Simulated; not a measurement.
# PuCs2Cl4O2, revPBE: a self-consistent calculation at fixed positions

Program: an electronic-structure code (development build), plane waves with its own PAW datasets. The cell matches entry 2217032 of the Crystallography Open Database, at 1.025 times its volume per atom.

## Input

Lengths are in Å, energies in eV and positions fractional. Keys for the starting density, mixing and convergence are left out.

```yaml
crystal:
  lattice:
    - [6.02307977, 3.89575394, 0.0]
    - [6.02307977, -3.89575394, 0.0]
    - [0.65410115, 0.0, -5.79579469]
  atoms:
    - { symbol: Pu, position: [0.0, 0.0, 0.0] }
    - { symbol: Cs, position: [0.34147, 0.34147, 0.30399] }
    - { symbol: Cs, position: [0.65853, 0.65853, 0.69601] }
    - { symbol: Cl, position: [0.6476, 0.14538, 0.78633] }
    - { symbol: Cl, position: [0.85462, 0.3524, 0.21367] }
    - { symbol: Cl, position: [0.3524, 0.85462, 0.21367] }
    - { symbol: Cl, position: [0.14538, 0.6476, 0.78633] }
    - { symbol: O, position: [0.1124, 0.1124, 0.7778] }
    - { symbol: O, position: [0.8876, 0.8876, 0.2222] }
kpoints:
  mp_grid: { grid: [3, 3, 3], shift: [0.5, 0.5, 0.5] }
magnetization:
  spin_polarized: false
scf:
  occupations: { method: fermi_dirac }
  lower_state_search: "off"
hamiltonian:
  pseudopotentials: { kind: paw }
  xc: revpbe
basis:
  ecutwfc: 420
```

## Result

- Free energy: -31920.8792 eV per cell, -3546.7644 eV per atom (its zero depends on the PAW datasets)
- Energy extrapolated to zero smearing: -31920.6786 eV per cell
- Valence electrons: 74
- k-points at the start of the run: 10
- Spin: not polarised

Electrons near each atom are the smooth valence density's integral over a sphere (radii in Å: Pu 1.40, Cs 1.40, Cl 1.28, O 0.95). The spheres may overlap, only waves up to 11 Å⁻¹ are summed, and the values aren't ionic charges.

| Atom | Electrons |
|---|---|
| Pu 1 | 14.49 |
| Cs 2 | 6.70 |
| Cs 3 | 6.70 |
| Cl 4 | 6.23 |
| Cl 5 | 6.23 |
| Cl 6 | 6.23 |
| Cl 7 | 6.23 |
| O 8 | 5.78 |
| O 9 | 5.78 |

Long-wave Fourier components of the smooth valence density, as the integral over the cell of the density times exp(-iG·r), in electrons:

| h k l | d, Å | Re | Im |
|---|---|---|---|
| 0 1 0 | 6.530 | 14.5 | 0.00 |
| 1 0 0 | 6.530 | 14.5 | 0.00 |
| 1 1 0 | 5.985 | 15.5 | 0.00 |
| 0 0 1 | 5.796 | 15.5 | 0.00 |
| 0 1 1 | 4.473 | 12.4 | 0.00 |
| 1 0 1 | 4.473 | 12.4 | 0.00 |
| 1 1 1 | 4.418 | 13.2 | 0.00 |
| 0 1 -1 | 4.209 | 14.7 | 0.00 |
| 1 0 -1 | 4.209 | 14.7 | 0.00 |
| 1 1 -1 | 3.948 | 12.5 | 0.00 |
| 1 -1 0 | 3.896 | 9.87 | 0.00 |
| 1 2 0 | 3.551 | 11.7 | 0.00 |
| 2 1 0 | 3.551 | 11.7 | 0.00 |
| 0 2 0 | 3.265 | 2.46 | 0.00 |

This state isn't known to be the ground state.
